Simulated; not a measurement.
# Hf2Cr4, LDA with spin-orbit coupling: a self-consistent calculation at fixed positions

Program: an electronic-structure code (development build), plane waves with its own PAW datasets. The cell is a known structure type with other elements put in, at an estimated volume. It was generated, and needn't be a real material.

## Input

Lengths are in Å, energies in eV and positions fractional. Keys for the starting density, mixing and convergence are left out.

```yaml
crystal:
  lattice:
    - [0.0, 3.724062, 3.724062]
    - [3.724062, 0.0, 3.724062]
    - [3.724062, 3.724062, 0.0]
  atoms:
    - { symbol: Hf, position: [0.0, 0.0, 0.0] }
    - { symbol: Hf, position: [0.25, 0.25, 0.25] }
    - { symbol: Cr, position: [0.625, 0.625, 0.625] }
    - { symbol: Cr, position: [0.125, 0.625, 0.625] }
    - { symbol: Cr, position: [0.625, 0.625, 0.125] }
    - { symbol: Cr, position: [0.625, 0.125, 0.625] }
kpoints:
  mp_grid: { grid: [4, 4, 4], shift: [0.0, 0.0, 0.0] }
magnetization:
  noncollinear: true
  spin_orbit: true
scf:
  occupations: { method: fermi_dirac }
hamiltonian:
  pseudopotentials: { kind: paw_fr }
  xc: lda
basis:
  ecutwfc: 420
```

## Result

- Free energy: -44280.4582 eV per cell, -7380.0764 eV per atom (its zero depends on the PAW datasets)
- Energy extrapolated to zero smearing: -44280.3917 eV per cell
- Valence electrons: 108
- k-points at the start of the run: 8
- Spin: spinor wavefunctions, with every site's spin moment under 0.01 μB

Electrons near each atom are the smooth valence density's integral over a sphere (radii in Å: Hf 1.40, Cr 1.40). The spheres may overlap, only waves up to 11 Å⁻¹ are summed, and the values aren't ionic charges.

| Atom | Electrons |
|---|---|
| Hf 1 | 23.88 |
| Hf 2 | 23.88 |
| Cr 3 | 13.41 |
| Cr 4 | 13.41 |
| Cr 5 | 13.41 |
| Cr 6 | 13.41 |

Long-wave Fourier components of the smooth valence density, as its integral over the cell times exp(-iG·r), in electrons:

| h k l | d, Å | Re | Im |
|---|---|---|---|
| 0 1 0 | 4.300 | 4.89 | -4.89 |
| 1 0 0 | 4.300 | 4.89 | -4.89 |
| 0 0 1 | 4.300 | 4.89 | -4.89 |
| 1 1 1 | 4.300 | 4.89 | 4.89 |
| 1 -1 0 | 2.633 | 31.5 | 0.00 |
| 0 1 -1 | 2.633 | 31.5 | 0.00 |
| 1 0 -1 | 2.633 | 31.5 | 0.00 |
| 1 1 2 | 2.633 | 31.5 | 0.00 |
| 1 2 1 | 2.633 | 31.5 | 0.00 |
| 2 1 1 | 2.633 | 31.5 | 0.00 |
| 0 2 1 | 2.246 | 24.1 | 24.1 |
| 1 1 -1 | 2.246 | 24.1 | -24.1 |
| 1 2 0 | 2.246 | 24.1 | 24.1 |
| 1 -1 1 | 2.246 | 24.1 | -24.1 |

This state isn't known to be the ground state.
